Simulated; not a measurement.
# Ta5Au2, HSE06: a self-consistent calculation at fixed positions

Program: an electronic-structure code (development build), plane waves with its own PAW datasets. The cell is a crystal's, with a point defect. It was generated, and needn't be a real material.

## Input

Lengths are in Å, energies in eV and positions fractional. Keys for the starting density, mixing and convergence are left out.

```yaml
crystal:
  lattice:
    - [5.283924, 0.009315, -0.004275]
    - [0.009315, 5.216973, -0.002267]
    - [-0.004275, -0.002267, 5.260333]
  atoms:
    - { symbol: Ta, position: [0.24337, 0.018133, 0.485952] }
    - { symbol: Ta, position: [0.501474, 0.748386, 0.003798] }
    - { symbol: Ta, position: [0.756201, 0.994485, 0.471553] }
    - { symbol: Ta, position: [0.487503, 0.252239, 0.997169] }
    - { symbol: Ta, position: [0.001554, 0.497667, 0.755548] }
    - { symbol: Au, position: [0.002347, 0.988241, 0.026531] }
    - { symbol: Au, position: [0.511596, 0.481433, 0.508773] }
kpoints:
  mp_grid: { grid: [2, 2, 2], shift: [0, 0, 0] }
magnetization:
  spin_polarized: false
scf:
  occupations: { method: gaussian, width: 0.1482 }
hamiltonian:
  pseudopotentials: { kind: paw }
  xc: hse06
basis:
  ecutwfc: 420
```

## Result

The hybrid ran on the mesh above. Its free energy and density were then corrected to a 4×4×4 mesh, by adding the change that a PBE run showed between the two meshes.

- Free energy: -75965.4870 eV per cell, -10852.2124 eV per atom (its zero depends on the PAW datasets)
- Valence electrons: 103
- k-points at the start of the run: 8
- Spin: not polarised

Electrons near each atom are the smooth valence density's integral over a sphere (radii in Å: Ta 1.40, Au 1.40). The spheres may overlap, only waves up to 11 Å⁻¹ are summed, and the values aren't ionic charges.

| Atom | Electrons |
|---|---|
| Ta 1 | 11.18 |
| Ta 2 | 11.17 |
| Ta 3 | 11.18 |
| Ta 4 | 11.20 |
| Ta 5 | 10.78 |
| Au 6 | 18.07 |
| Au 7 | 18.06 |

Long-wave Fourier components of the smooth valence density, as its integral over the cell times exp(-iG·r), in electrons:

| h k l | d, Å | Re | Im |
|---|---|---|---|
| 1 0 0 | 5.284 | -9.31 | 0.12 |
| 0 0 1 | 5.260 | 0.36 | 5.55 |
| 0 1 0 | 5.217 | 9.87 | -1.64 |
| 1 0 -1 | 3.731 | 9.83 | -6.59 |
| 1 0 1 | 3.725 | 11.3 | 3.23 |
| 1 1 0 | 3.719 | 18.3 | 1.38 |
| 1 -1 0 | 3.706 | 21.8 | -3.49 |
| 0 1 -1 | 3.706 | 9.88 | 16.4 |
| 0 1 1 | 3.703 | 11.3 | -9.90 |
| 1 1 -1 | 3.039 | -0.83 | 7.92 |
| 1 1 1 | 3.034 | 0.05 | -7.43 |
| 1 -1 -1 | 3.030 | -1.63 | 9.05 |
| 1 -1 1 | 3.029 | -0.35 | -6.55 |
| 2 0 0 | 2.642 | 26.1 | -1.16 |

This state isn't known to be the ground state.
